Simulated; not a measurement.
# Cr2F10Ca2, a composed functional: a self-consistent calculation at fixed positions

Program: an electronic-structure code (development build), plane waves with its own PAW datasets. The cell is strained, with displaced atoms. It was generated, and needn't be a real material.

## Input

Lengths are in Å, energies in eV and positions fractional. Keys for the starting density, mixing and convergence are left out.

```yaml
crystal:
  lattice:
    - [4.447888, 3.31202, -0.101113]
    - [4.464178, -3.334685, -0.073612]
    - [3.382152, 0.020539, -7.050459]
  atoms:
    - { symbol: Cr, position: [0.994747, 0.012818, 0.004427] }
    - { symbol: Cr, position: [0.995292, 0.000658, 0.494176] }
    - { symbol: F, position: [0.747234, 0.790008, 0.123194] }
    - { symbol: F, position: [0.206875, 0.24783, 0.384871] }
    - { symbol: F, position: [0.240913, 0.203172, 0.888142] }
    - { symbol: F, position: [0.802268, 0.752228, 0.617113] }
    - { symbol: Ca, position: [0.556949, 0.441628, 0.74868] }
    - { symbol: Ca, position: [0.450176, 0.541895, 0.247352] }
    - { symbol: F, position: [0.713081, 0.311113, 0.023807] }
    - { symbol: F, position: [0.695396, 0.281607, 0.476212] }
    - { symbol: F, position: [0.280757, 0.692369, 0.974347] }
    - { symbol: F, position: [0.312204, 0.723912, 0.522267] }
    - { symbol: F, position: [0.931372, 0.069688, 0.754938] }
    - { symbol: F, position: [0.062055, 0.937742, 0.246821] }
kpoints:
  mp_grid: { grid: [4, 4, 3], shift: [0.0, 0.5, 0.0] }
magnetization:
  spin_polarized: false
scf:
  occupations: { method: fermi_dirac, width: 0.081 }
  lower_state_search: "off"
hamiltonian:
  pseudopotentials: { kind: paw }
  xc: { exchange: r2scan, correlation: pbesol }
basis:
  ecutwfc: 500
```

## Result

- Free energy: -18551.2666 eV per cell, -1325.0905 eV per atom (its zero depends on the PAW datasets)
- Energy extrapolated to zero smearing: -18551.1178 eV per cell
- Valence electrons: 118
- k-points at the start of the run: 24
- Spin: not polarised

Electrons near each atom are the smooth valence density's integral over a sphere (radii in Å: Cr 1.40, F 0.96, Ca 1.40). The spheres may overlap, only waves up to 11 Å⁻¹ are summed, and the values aren't ionic charges.

| Atom | Electrons |
|---|---|
| Cr 1 | 14.35 |
| Cr 2 | 14.29 |
| F 3 | 6.78 |
| F 4 | 6.80 |
| F 5 | 6.82 |
| F 6 | 6.81 |
| Ca 7 | 8.40 |
| Ca 8 | 8.46 |
| F 9 | 6.78 |
| F 10 | 6.77 |
| F 11 | 6.75 |
| F 12 | 6.75 |
| F 13 | 6.77 |
| F 14 | 6.79 |

Long-wave Fourier components of the smooth valence density, as its integral over the cell times exp(-iG·r), in electrons:

| h k l | d, Å | Re | Im |
|---|---|---|---|
| 0 0 1 | 6.983 | 0.32 | -1.10 |
| 0 1 0 | 5.122 | 17.2 | -1.77 |
| 1 0 0 | 5.081 | 17.4 | 1.23 |
| 1 0 1 | 4.840 | -6.34 | -0.39 |
| 0 1 1 | 4.835 | 6.10 | -1.47 |
| 1 1 1 | 4.417 | 0.65 | -1.19 |
| 1 1 0 | 3.980 | 47.9 | -0.63 |
| 0 1 -1 | 3.665 | -4.90 | -0.49 |
| 1 0 -1 | 3.632 | 4.68 | -0.15 |
| 1 1 2 | 3.527 | 21.5 | -0.80 |
| 0 0 2 | 3.491 | 20.7 | 0.13 |
| 1 0 2 | 3.378 | 37.2 | -0.04 |
| 0 1 2 | 3.362 | 37.5 | -0.11 |
| 1 -1 0 | 3.323 | 39.5 | 0.75 |

This state isn't known to be the ground state.
